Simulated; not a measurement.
# Tm3Si3Ag3, PBE: a self-consistent calculation at fixed positions

Program: an electronic-structure code (development build), plane waves with its own PAW datasets. The cell is a known structure type with other elements put in, then strained and with its atoms displaced. It was generated, and needn't be a real material.

## Input

Lengths are in Å, energies in eV and positions fractional. Keys for the starting density, mixing and convergence are left out.

```yaml
crystal:
  lattice:
    - [3.562146, 6.146696, -0.08336]
    - [-3.521897, 6.123458, -0.055947]
    - [-0.016703, -0.049006, 4.312588]
  atoms:
    - { symbol: Tm, position: [0.563631, 0.429291, 0.522359] }
    - { symbol: Tm, position: [0.436946, 0.995546, 0.474899] }
    - { symbol: Tm, position: [0.987787, 0.568018, 0.48063] }
    - { symbol: Si, position: [0.995018, 0.997752, 0.505873] }
    - { symbol: Ag, position: [0.229932, 0.758744, 0.999117] }
    - { symbol: Ag, position: [0.768288, 0.998563, 0.01507] }
    - { symbol: Ag, position: [0.001251, 0.235898, 0.00445] }
    - { symbol: Si, position: [0.332841, 0.34399, 0.012379] }
    - { symbol: Si, position: [0.674293, 0.674088, 0.998783] }
kpoints:
  mp_grid: { grid: [3, 3, 4], shift: [0.0, 0.0, 0.0] }
magnetization:
  spin_polarized: false
scf:
  occupations: { method: fermi_dirac }
  lower_state_search: "off"
hamiltonian:
  pseudopotentials: { kind: paw }
  xc: pbe
basis:
  ecutwfc: 420
```

## Result

- Free energy: -63417.2211 eV per cell, -7046.3579 eV per atom (its zero depends on the PAW datasets)
- Energy extrapolated to zero smearing: -63416.6188 eV per cell
- Valence electrons: 138
- k-points at the start of the run: 19
- Spin: not polarised

Electrons near each atom are the smooth valence density's integral over a sphere (radii in Å: Tm 1.40, Si 1.40, Ag 1.40). The spheres may overlap, only waves up to 11 Å⁻¹ are summed, and the values aren't ionic charges.

| Atom | Electrons |
|---|---|
| Tm 1 | 20.87 |
| Tm 2 | 20.86 |
| Tm 3 | 20.89 |
| Si 4 | 3.22 |
| Ag 5 | 18.13 |
| Ag 6 | 18.16 |
| Ag 7 | 18.12 |
| Si 8 | 3.28 |
| Si 9 | 3.29 |

Long-wave Fourier components of the smooth valence density, as its integral over the cell times exp(-iG·r), in electrons:

| h k l | d, Å | Re | Im |
|---|---|---|---|
| 1 0 0 | 6.152 | 3.86 | 1.70 |
| 1 1 0 | 6.134 | 2.57 | 1.07 |
| 0 1 0 | 6.117 | 2.68 | 0.68 |
| 0 0 1 | 4.312 | -6.97 | -4.48 |
| 1 1 -1 | 3.566 | 27.3 | -5.58 |
| 1 0 -1 | 3.561 | 29.1 | 0.68 |
| 2 1 0 | 3.551 | -25.9 | -1.75 |
| 1 -1 0 | 3.542 | -25.4 | -1.80 |
| 0 1 -1 | 3.532 | 25.2 | 4.21 |
| 1 2 0 | 3.532 | -26.1 | -2.37 |
| 0 1 1 | 3.517 | 27.9 | -4.19 |
| 1 0 1 | 3.501 | 27.9 | -3.76 |
| 1 1 1 | 3.490 | 28.2 | 8.13 |
| 2 0 0 | 3.076 | 25.8 | 2.02 |

This state isn't known to be the ground state.
